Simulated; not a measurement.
# CoZrAs6, r2SCAN: a self-consistent calculation at fixed positions

Program: an electronic-structure code (development build), plane waves with its own PAW datasets. The cell is a known structure type with other elements put in, then strained and with its atoms displaced. It was generated, and needn't be a real material.

## Input

Lengths are in Å, energies in eV and positions fractional. Keys for the starting density, mixing and convergence are left out.

```yaml
crystal:
  lattice:
    - [-0.009039, 4.7041, 4.989658]
    - [4.588495, -0.02877, 5.00939]
    - [4.551833, 4.687168, 0.007893]
  atoms:
    - { symbol: Co, position: [0.001246, 0.997375, 0.996819] }
    - { symbol: Zr, position: [0.502077, 0.497724, 0.499919] }
    - { symbol: As, position: [0.739146, 0.244734, 0.264322] }
    - { symbol: As, position: [0.248227, 0.752624, 0.24992] }
    - { symbol: As, position: [0.255853, 0.745663, 0.748412] }
    - { symbol: As, position: [0.750715, 0.24636, 0.747326] }
    - { symbol: As, position: [0.244604, 0.250478, 0.75211] }
    - { symbol: As, position: [0.746075, 0.742614, 0.259324] }
kpoints:
  mp_grid: { grid: [4, 3, 4], shift: [0.5, 0.5, 0.5] }
magnetization:
  spin_polarized: false
scf:
  occupations: { method: fermi_dirac }
  lower_state_search: "off"
hamiltonian:
  pseudopotentials: { kind: paw }
  xc: r2scan
basis:
  ecutwfc: 500
```

## Result

- Free energy: -38507.6166 eV per cell, -4813.4521 eV per atom (its zero depends on the PAW datasets)
- Energy extrapolated to zero smearing: -38507.5060 eV per cell
- Valence electrons: 119
- k-points at the start of the run: 24
- Spin: not polarised

Electrons near each atom are the smooth valence density's integral over a sphere (radii in Å: Co 1.39, Zr 1.40, As 1.40). The spheres may overlap, only waves up to 11 Å⁻¹ are summed, and the values aren't ionic charges.

| Atom | Electrons |
|---|---|
| Co 1 | 17.04 |
| Zr 2 | 11.10 |
| As 3 | 14.12 |
| As 4 | 13.96 |
| As 5 | 14.11 |
| As 6 | 13.99 |
| As 7 | 13.80 |
| As 8 | 13.83 |

Long-wave Fourier components of the smooth valence density, as its integral over the cell times exp(-iG·r), in electrons:

| h k l | d, Å | Re | Im |
|---|---|---|---|
| 0 1 0 | 5.519 | 5.76 | 0.11 |
| 1 0 0 | 5.489 | 4.79 | -0.01 |
| 1 1 1 | 5.473 | 5.51 | 0.42 |
| 0 0 1 | 5.460 | 3.74 | 0.37 |
| 1 1 0 | 4.995 | 49.4 | 0.17 |
| 1 0 1 | 4.710 | 48.5 | -1.00 |
| 0 1 1 | 4.574 | 48.0 | 0.86 |
| 0 1 -1 | 3.431 | -1.21 | 0.43 |
| 2 1 1 | 3.423 | -1.21 | -0.71 |
| 1 2 1 | 3.383 | -1.26 | -0.46 |
| 1 0 -1 | 3.364 | -1.05 | -3.18 |
| 1 -1 0 | 3.298 | -1.30 | -0.06 |
| 1 1 2 | 3.265 | -1.29 | 0.43 |
| 1 2 0 | 2.980 | 9.35 | 0.40 |

This state isn't known to be the ground state.
